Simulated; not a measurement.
# Sn3NiYb, PBEsol with spin-orbit coupling: a self-consistent calculation at fixed positions

Program: an electronic-structure code (development build), plane waves with its own PAW datasets. The cell is a known structure type with other elements put in, then strained and with its atoms displaced. It was generated, and needn't be a real material.

## Input

Lengths are in Å, energies in eV and positions fractional. Keys for the starting density, mixing and convergence are left out.

```yaml
crystal:
  lattice:
    - [0.002875, 4.595529, 0.005772]
    - [4.623858, 0.002875, 0.008294]
    - [2.303848, 2.292577, -5.28176]
  atoms:
    - { symbol: Sn, position: [0.861707, 0.288994, 0.41366] }
    - { symbol: Sn, position: [0.245205, 0.672434, 0.530351] }
    - { symbol: Sn, position: [0.445697, 0.456936, 0.121691] }
    - { symbol: Ni, position: [0.722737, 0.638402, 0.661588] }
    - { symbol: Yb, position: [0.030572, 0.998291, 0.992239] }
kpoints:
  mp_grid: { grid: [4, 4, 4], shift: [0.0, 0.5, 0.5] }
magnetization:
  noncollinear: true
  spin_orbit: true
scf:
  occupations: { method: fermi_dirac }
hamiltonian:
  pseudopotentials: { kind: paw_fr }
  xc: pbesol
basis:
  ecutwfc: 420
```

## Result

- Free energy: -37353.6526 eV per cell, -7470.7305 eV per atom (its zero depends on the PAW datasets)
- Energy extrapolated to zero smearing: -37353.5821 eV per cell
- Valence electrons: 84
- k-points at the start of the run: 32
- Spin: spinor wavefunctions, with every site's spin moment under 0.01 μB

Electrons near each atom are the smooth valence density's integral over a sphere (radii in Å: Sn 1.40, Ni 1.38, Yb 1.40). The spheres may overlap, only waves up to 11 Å⁻¹ are summed, and the values aren't ionic charges.

| Atom | Electrons |
|---|---|
| Sn 1 | 12.48 |
| Sn 2 | 12.50 |
| Sn 3 | 12.53 |
| Ni 4 | 17.96 |
| Yb 5 | 21.97 |

Long-wave Fourier components of the smooth valence density, as its integral over the cell times exp(-iG·r), in electrons:

| h k l | d, Å | Re | Im |
|---|---|---|---|
| 0 0 1 | 5.289 | -0.71 | 3.23 |
| 0 1 0 | 4.242 | -8.12 | 8.43 |
| 0 1 1 | 4.231 | 5.31 | -8.75 |
| 1 0 0 | 4.219 | 13.5 | 5.79 |
| 1 0 1 | 4.211 | -2.01 | -8.84 |
| 1 1 1 | 3.261 | 23.4 | -5.01 |
| 1 -1 0 | 3.257 | 22.1 | -2.30 |
| 0 1 -1 | 2.809 | 35.1 | -5.84 |
| 1 0 -1 | 2.801 | 15.1 | -10.5 |
| 0 1 2 | 2.799 | 31.0 | 14.7 |
| 1 0 2 | 2.794 | 19.9 | 1.76 |
| 1 1 0 | 2.781 | 24.2 | -10.9 |
| 1 -1 1 | 2.775 | 34.5 | 1.90 |
| 1 -1 -1 | 2.773 | 20.0 | -12.7 |

This state isn't known to be the ground state.
